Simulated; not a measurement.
# NiF6Pt, PBE +U with spin-orbit coupling: a self-consistent calculation at fixed positions

Program: an electronic-structure code (development build), plane waves with its own PAW datasets. The cell is strained, with displaced atoms. It was generated, and needn't be a real material.

## Input

Lengths are in Å, energies in eV and positions fractional. Keys for the starting density, mixing and convergence are left out.

```yaml
crystal:
  lattice:
    - [5.034329, 0.001452, 0.016737]
    - [-2.515906, 4.331859, -0.011881]
    - [-2.501265, 1.439717, 4.642739]
  atoms:
    - { symbol: Ni, position: [0.512445, 0.502814, 0.46951], spin: 2, spin_axis: [-0.45755, 0.26336, 0.84929] }
    - { symbol: F, position: [0.206294, 0.14184, 0.748795] }
    - { symbol: F, position: [0.881474, 0.387731, 0.728604] }
    - { symbol: F, position: [0.601736, 0.742019, 0.719613] }
    - { symbol: F, position: [0.736735, 0.863655, 0.254456] }
    - { symbol: F, position: [0.100401, 0.614487, 0.220393] }
    - { symbol: F, position: [0.357339, 0.239694, 0.24557] }
    - { symbol: Pt, position: [0.983561, 0.018557, 0.986243] }
kpoints:
  mp_grid: { grid: [4, 4, 4], shift: [0.0, 0.0, 0.5] }
magnetization:
  noncollinear: true
  spin_orbit: true
scf:
  occupations: { method: fermi_dirac }
hamiltonian:
  pseudopotentials: { kind: paw_fr }
  xc: pbe
  hubbard:
    projectors: all-electron-ortho-atomic
    sites: [{ species: Ni, l: d, u_eff: 4.73 }]
basis:
  ecutwfc: 420
```

## Result

- Free energy: -23241.4240 eV per cell, -2905.1780 eV per atom (its zero depends on the PAW datasets)
- Energy extrapolated to zero smearing: -23241.4238 eV per cell
- Valence electrons: 78
- k-points at the start of the run: 64
- Spin: spinor wavefunctions
- Total spin moment of the cell: about (-0.9, 0.5, 1.7) μB

Electrons near each atom are the smooth valence density's integral over a sphere (radii in Å: Ni 1.38, F 0.96, Pt 1.40). The spheres may overlap, only waves up to 11 Å⁻¹ are summed, and the values aren't ionic charges. The spin moments are the program's own, under a smooth weight round each atom that overlaps its neighbours', so an atom can show some of a neighbour's spin and they needn't add up to the total.

| Atom | Electrons | Spin moment (x, y, z), μB |
|---|---|---|
| Ni 1 | 18.07 | -0.78, 0.45, 1.45 |
| F 2 | 6.82 | -0.02, 0.02, 0.04 |
| F 3 | 6.77 | -0.05, 0.03, 0.09 |
| F 4 | 6.68 | -0.04, 0.03, 0.08 |
| F 5 | 6.79 | -0.08, 0.05, 0.15 |
| F 6 | 6.67 | -0.03, 0.02, 0.06 |
| F 7 | 6.77 | -0.06, 0.04, 0.11 |
| Pt 8 | 17.59 | -0.01, 0.02, 0.04 |

Eigenvalues of the Hubbard occupation matrices (spin and orbital together):

- Ni 1 3d: 0.11 0.12 0.98 0.99 0.99 0.99 1.00 1.00 1.00 1.00

Long-wave Fourier components of the smooth valence density, as its integral over the cell times exp(-iG·r), in electrons:

| h k l | d, Å | Re | Im |
|---|---|---|---|
| 0 0 1 | 4.652 | -2.23 | -1.82 |
| 1 0 0 | 4.162 | 0.02 | 2.18 |
| 1 -1 -1 | 4.147 | -0.30 | 3.65 |
| 0 1 0 | 4.140 | -3.27 | -1.24 |
| 1 -1 0 | 3.704 | 32.3 | 3.57 |
| 1 0 -1 | 3.686 | 31.2 | -6.49 |
| 0 1 1 | 3.678 | 31.2 | 1.06 |
| 1 0 1 | 2.729 | 19.8 | 2.09 |
| 0 1 -1 | 2.720 | 17.3 | -3.92 |
| 1 -1 -2 | 2.713 | 14.8 | -8.21 |
| 2 -1 -1 | 2.517 | 6.53 | -4.84 |
| 1 1 0 | 2.506 | 5.94 | -3.75 |
| 1 -2 -1 | 2.505 | 9.32 | 1.17 |
| 1 -1 1 | 2.357 | -6.37 | 0.44 |

This state isn't known to be the ground state.
